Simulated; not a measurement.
# C2Cu6, PBE with spin-orbit coupling: a self-consistent calculation at fixed positions

Program: an electronic-structure code (development build), plane waves with its own PAW datasets. The cell is a known structure type with other elements put in, at an estimated volume. It was generated, and needn't be a real material.

## Input

Lengths are in Å, energies in eV and positions fractional. Keys for the starting density, mixing and convergence are left out.

```yaml
crystal:
  lattice:
    - [3.848774, 0.0, 0.0]
    - [0.0, 3.848774, 0.0]
    - [0.0, 0.0, 7.697548]
  atoms:
    - { symbol: C, position: [0.0, 0.0, 0.0] }
    - { symbol: C, position: [0.0, 0.0, 0.5] }
    - { symbol: Cu, position: [0.5, 0.0, 0.0], spin: 1, spin_axis: [0.0, 0.0, 1.0] }
    - { symbol: Cu, position: [0.5, 0.0, 0.5], spin: 1, spin_axis: [0.0, 0.0, 1.0] }
    - { symbol: Cu, position: [0.0, 0.5, 0.0], spin: 1, spin_axis: [0.0, 0.0, 1.0] }
    - { symbol: Cu, position: [0.0, 0.5, 0.5], spin: 1, spin_axis: [0.0, 0.0, 1.0] }
    - { symbol: Cu, position: [0.0, 0.0, 0.25], spin: 1, spin_axis: [0.0, 0.0, 1.0] }
    - { symbol: Cu, position: [0.0, 0.0, 0.75], spin: 1, spin_axis: [0.0, 0.0, 1.0] }
kpoints:
  mp_grid: { grid: [5, 5, 3], shift: [0.5, 0.5, 0.5] }
magnetization:
  noncollinear: true
  spin_orbit: true
scf:
  occupations: { method: methfessel_paxton, width: 0.03 }
hamiltonian:
  pseudopotentials: { kind: paw_fr }
  xc: pbe
basis:
  ecutwfc: 420
```

## Result

- Free energy: -40250.7102 eV per cell, -5031.3388 eV per atom (its zero depends on the PAW datasets)
- Energy extrapolated to zero smearing: -40250.7102 eV per cell
- Valence electrons: 122
- k-points at the start of the run: 12
- Spin: spinor wavefunctions, with every site's spin moment under 0.01 μB

Electrons near each atom are the smooth valence density's integral over a sphere (radii in Å: C 1.06, Cu 1.40). The spheres may overlap, only waves up to 11 Å⁻¹ are summed, and the values aren't ionic charges.

| Atom | Electrons |
|---|---|
| C 1 | 4.04 |
| C 2 | 4.04 |
| Cu 3 | 18.97 |
| Cu 4 | 18.97 |
| Cu 5 | 18.97 |
| Cu 6 | 18.97 |
| Cu 7 | 18.98 |
| Cu 8 | 18.98 |

Long-wave Fourier components of the smooth valence density, as its integral over the cell times exp(-iG·r), in electrons:

| h k l | d, Å | Re | Im |
|---|---|---|---|
| 0 0 2 | 3.849 | 37.7 | 0.00 |
| 0 1 0 | 3.849 | 37.7 | 0.00 |
| 1 0 0 | 3.849 | 37.7 | 0.00 |
| 0 1 2 | 2.721 | -23.4 | 0.00 |
| 0 1 -2 | 2.721 | -23.4 | 0.00 |
| 1 0 2 | 2.721 | -23.4 | 0.00 |
| 1 0 -2 | 2.721 | -23.4 | 0.00 |
| 1 1 0 | 2.721 | -23.4 | 0.00 |
| 1 -1 0 | 2.721 | -23.4 | 0.00 |
| 1 1 2 | 2.222 | -70.6 | 0.00 |
| 1 1 -2 | 2.222 | -70.6 | 0.00 |
| 1 -1 2 | 2.222 | -70.6 | 0.00 |
| 1 -1 -2 | 2.222 | -70.6 | 0.00 |
| 0 0 4 | 1.924 | 68.1 | 0.00 |

This state isn't known to be the ground state.
